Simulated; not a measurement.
# ZnInPd2, a composed functional: a self-consistent calculation at fixed positions

Program: an electronic-structure code (development build), plane waves with its own PAW datasets. The cell is a known structure type with other elements put in, then strained and with its atoms displaced. It was generated, and needn't be a real material.

## Input

Lengths are in Å, energies in eV and positions fractional. Keys for the starting density, mixing and convergence are left out.

```yaml
crystal:
  lattice:
    - [-0.055601, 3.179687, 3.165351]
    - [3.222456, -0.072765, 3.182515]
    - [3.171261, 3.145657, -0.021571]
  atoms:
    - { symbol: Zn, position: [0.475482, 0.524532, 0.530252] }
    - { symbol: In, position: [0.027075, 0.99785, 0.968266] }
    - { symbol: Pd, position: [0.274495, 0.235984, 0.253271], spin: 1.0 }
    - { symbol: Pd, position: [0.74649, 0.742193, 0.750726], spin: 1.0 }
kpoints:
  mp_grid: { grid: [3, 3, 3], shift: [0, 0, 0] }
magnetization:
  spin_polarized: true
scf:
  occupations: { method: fermi_dirac }
hamiltonian:
  pseudopotentials: { kind: paw }
  xc:
    exchange: pbe
    correlation: pbe
    exx: { coeff: 0.337, omega: 0.215 }
basis:
  ecutwfc: 420
```

## Result

The hybrid ran on the mesh above. Its free energy and density were then corrected to a 5×5×5 mesh, by adding the change that a PBE run showed between the two meshes.

- Free energy: -22877.1568 eV per cell, -5719.2892 eV per atom (its zero depends on the PAW datasets)
- Valence electrons: 61
- k-points at the start of the run: 14
- Spin: collinear, with every site's spin moment under 0.01 μB

Electrons near each atom are the smooth valence density's integral over a sphere (radii in Å: Zn 1.40, In 1.40, Pd 1.40). The spheres may overlap, only waves up to 11 Å⁻¹ are summed, and the values aren't ionic charges.

| Atom | Electrons |
|---|---|
| Zn 1 | 11.20 |
| In 2 | 11.58 |
| Pd 3 | 17.40 |
| Pd 4 | 17.41 |

Long-wave Fourier components of the smooth valence density, as its integral over the cell times exp(-iG·r), in electrons:

| h k l | d, Å | Re | Im |
|---|---|---|---|
| 0 1 0 | 3.752 | 0.19 | 1.60 |
| 1 0 0 | 3.725 | -2.87 | -2.78 |
| 0 0 1 | 3.674 | -0.72 | 3.51 |
| 1 1 1 | 3.640 | 1.70 | 2.11 |
| 0 1 1 | 3.223 | -8.63 | -2.67 |
| 1 0 1 | 3.198 | -7.72 | 1.85 |
| 1 1 0 | 3.184 | -7.91 | -1.32 |
| 1 -1 0 | 2.309 | 30.2 | -1.27 |
| 0 1 -1 | 2.270 | 30.2 | 0.65 |
| 1 0 -1 | 2.267 | 29.4 | -0.57 |
| 1 2 1 | 2.264 | 29.8 | -1.04 |
| 2 1 1 | 2.243 | 29.6 | -2.25 |
| 1 1 2 | 2.233 | 29.1 | -1.66 |
| 0 2 1 | 1.959 | -1.49 | 4.04 |

This state isn't known to be the ground state.
